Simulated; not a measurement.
# Co2As2O7, a composed functional: a self-consistent calculation at fixed positions

Program: an electronic-structure code (development build), plane waves with its own PAW datasets. The cell is a known structure type with other elements put in, at an estimated volume. It was generated, and needn't be a real material.

## Input

Lengths are in Å, energies in eV and positions fractional. Keys for the starting density, mixing and convergence are left out.

```yaml
crystal:
  lattice:
    - [3.19824641, 4.16164366, 0.0]
    - [3.19824641, -4.16164366, 0.0]
    - [0.9117988, 0.0, -4.3759869]
  atoms:
    - { symbol: Co, position: [0.30427, 0.69573, 0.5] }
    - { symbol: Co, position: [0.69573, 0.30427, 0.5] }
    - { symbol: As, position: [0.22491, 0.22491, 0.08914] }
    - { symbol: As, position: [0.77509, 0.77509, 0.91086] }
    - { symbol: O, position: [0.0, 0.0, 0.0] }
    - { symbol: O, position: [0.3843, 0.3843, 0.7828] }
    - { symbol: O, position: [0.6157, 0.6157, 0.2172] }
    - { symbol: O, position: [0.3885, 0.0803, 0.2753] }
    - { symbol: O, position: [0.9197, 0.6115, 0.7247] }
    - { symbol: O, position: [0.6115, 0.9197, 0.7247] }
    - { symbol: O, position: [0.0803, 0.3885, 0.2753] }
kpoints:
  mp_grid: { grid: [4, 4, 4], shift: [0.0, 0.0, 0.0] }
magnetization:
  spin_polarized: false
scf:
  occupations: { method: fermi_dirac }
  lower_state_search: "off"
hamiltonian:
  pseudopotentials: { kind: paw }
  xc:
    exchange: { pbe: { weight: 1.0, kappa: 0.685, mu: 0.166 } }
    correlation: lyp
basis:
  ecutwfc: 420
```

## Result

- Free energy: -23796.8960 eV per cell, -2163.3542 eV per atom (its zero depends on the PAW datasets)
- Energy extrapolated to zero smearing: -23796.7407 eV per cell
- Valence electrons: 106
- k-points at the start of the run: 24
- Spin: not polarised

Electrons near each atom are the smooth valence density's integral over a sphere (radii in Å: Co 1.39, As 1.40, O 0.95). The spheres may overlap, only waves up to 11 Å⁻¹ are summed, and the values aren't ionic charges.

| Atom | Electrons |
|---|---|
| Co 1 | 16.51 |
| Co 2 | 16.51 |
| As 3 | 19.39 |
| As 4 | 19.39 |
| O 5 | 6.28 |
| O 6 | 6.03 |
| O 7 | 6.03 |
| O 8 | 6.00 |
| O 9 | 6.00 |
| O 10 | 6.00 |
| O 11 | 6.00 |

Long-wave Fourier components of the smooth valence density, as its integral over the cell times exp(-iG·r), in electrons:

| h k l | d, Å | Re | Im |
|---|---|---|---|
| 0 1 0 | 5.004 | -7.61 | 0.00 |
| 1 0 0 | 5.004 | -7.61 | 0.00 |
| 0 0 1 | 4.376 | -4.73 | 0.00 |
| 1 -1 0 | 4.162 | 9.17 | 0.00 |
| 0 1 1 | 3.597 | -0.80 | 0.00 |
| 1 0 1 | 3.597 | -0.80 | 0.00 |
| 1 1 0 | 3.131 | -6.07 | 0.00 |
| 0 1 -1 | 3.056 | 28.6 | 0.00 |
| 1 0 -1 | 3.056 | 28.6 | 0.00 |
| 1 -1 1 | 3.016 | 43.4 | 0.00 |
| 1 -1 -1 | 3.016 | 43.4 | 0.00 |
| 1 1 1 | 2.835 | -47.1 | 0.00 |
| 1 -2 0 | 2.537 | 18.8 | 0.00 |
| 2 -1 0 | 2.537 | 18.8 | 0.00 |

This state isn't known to be the ground state.
